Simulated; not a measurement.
# Ag2Al2S4, PBE: a self-consistent calculation at fixed positions

Program: an electronic-structure code (development build), plane waves with its own PAW datasets. The cell is strained, with displaced atoms. It was generated, and needn't be a real material.

## Input

Lengths are in Å, energies in eV and positions fractional. Keys for the starting density, mixing and convergence are left out.

```yaml
crystal:
  lattice:
    - [5.307365, 3.049051, -0.001288]
    - [-1.780813, 3.069301, 0.009239]
    - [3.533803, 0.004784, 6.93672]
  atoms:
    - { symbol: Ag, position: [0.383853, 0.288867, 0.548251] }
    - { symbol: Ag, position: [0.883627, 0.746412, 0.549398] }
    - { symbol: Al, position: [0.005419, 0.00063, 0.997079] }
    - { symbol: Al, position: [0.473048, 0.520904, 0.007248] }
    - { symbol: S, position: [0.07741, 0.590226, 0.180879] }
    - { symbol: S, position: [0.592385, 0.106143, 0.172831] }
    - { symbol: S, position: [0.425758, 0.913073, 0.803889] }
    - { symbol: S, position: [0.930022, 0.426082, 0.81844] }
kpoints:
  mp_grid: { grid: [3, 5, 3], shift: [0.0, 0.0, 0.5] }
magnetization:
  spin_polarized: false
scf:
  occupations: { method: fermi_dirac, width: 0.0282 }
  lower_state_search: "off"
hamiltonian:
  pseudopotentials: { kind: paw }
  xc: pbe
basis:
  ecutwfc: 420
```

## Result

- Free energy: -19869.5813 eV per cell, -2483.6977 eV per atom (its zero depends on the PAW datasets)
- Energy extrapolated to zero smearing: -19869.5813 eV per cell
- Valence electrons: 68
- k-points at the start of the run: 23
- Spin: not polarised

Electrons near each atom are the smooth valence density's integral over a sphere (radii in Å: Ag 1.40, Al 1.40, S 1.32). The spheres may overlap, only waves up to 11 Å⁻¹ are summed, and the values aren't ionic charges.

| Atom | Electrons |
|---|---|
| Ag 1 | 17.91 |
| Ag 2 | 17.90 |
| Al 3 | 2.46 |
| Al 4 | 2.33 |
| S 5 | 5.51 |
| S 6 | 5.44 |
| S 7 | 5.48 |
| S 8 | 5.46 |

Long-wave Fourier components of the smooth valence density, as the integral over the cell of the density times exp(-iG·r), in electrons:

| h k l | d, Å | Re | Im |
|---|---|---|---|
| 0 0 1 | 6.942 | -20.4 | 10.7 |
| 1 0 0 | 5.601 | 0.29 | -0.08 |
| 1 0 1 | 5.600 | 0.76 | -0.09 |
| 1 0 -1 | 3.692 | 0.01 | 0.26 |
| 1 0 2 | 3.691 | 0.26 | 0.48 |
| 0 0 2 | 3.471 | 15.6 | -16.7 |
| 0 1 0 | 3.442 | -3.96 | 0.47 |
| 0 1 -1 | 3.434 | 3.92 | 0.35 |
| 1 -1 1 | 3.076 | -17.2 | 21.8 |
| 1 1 0 | 3.064 | -19.1 | 21.2 |
| 2 0 1 | 3.060 | -15.2 | -23.1 |
| 0 1 1 | 2.823 | 2.36 | -1.21 |
| 1 -1 0 | 2.817 | 9.01 | -15.9 |
| 0 1 -2 | 2.809 | -2.69 | -1.57 |

This state isn't known to be the ground state.
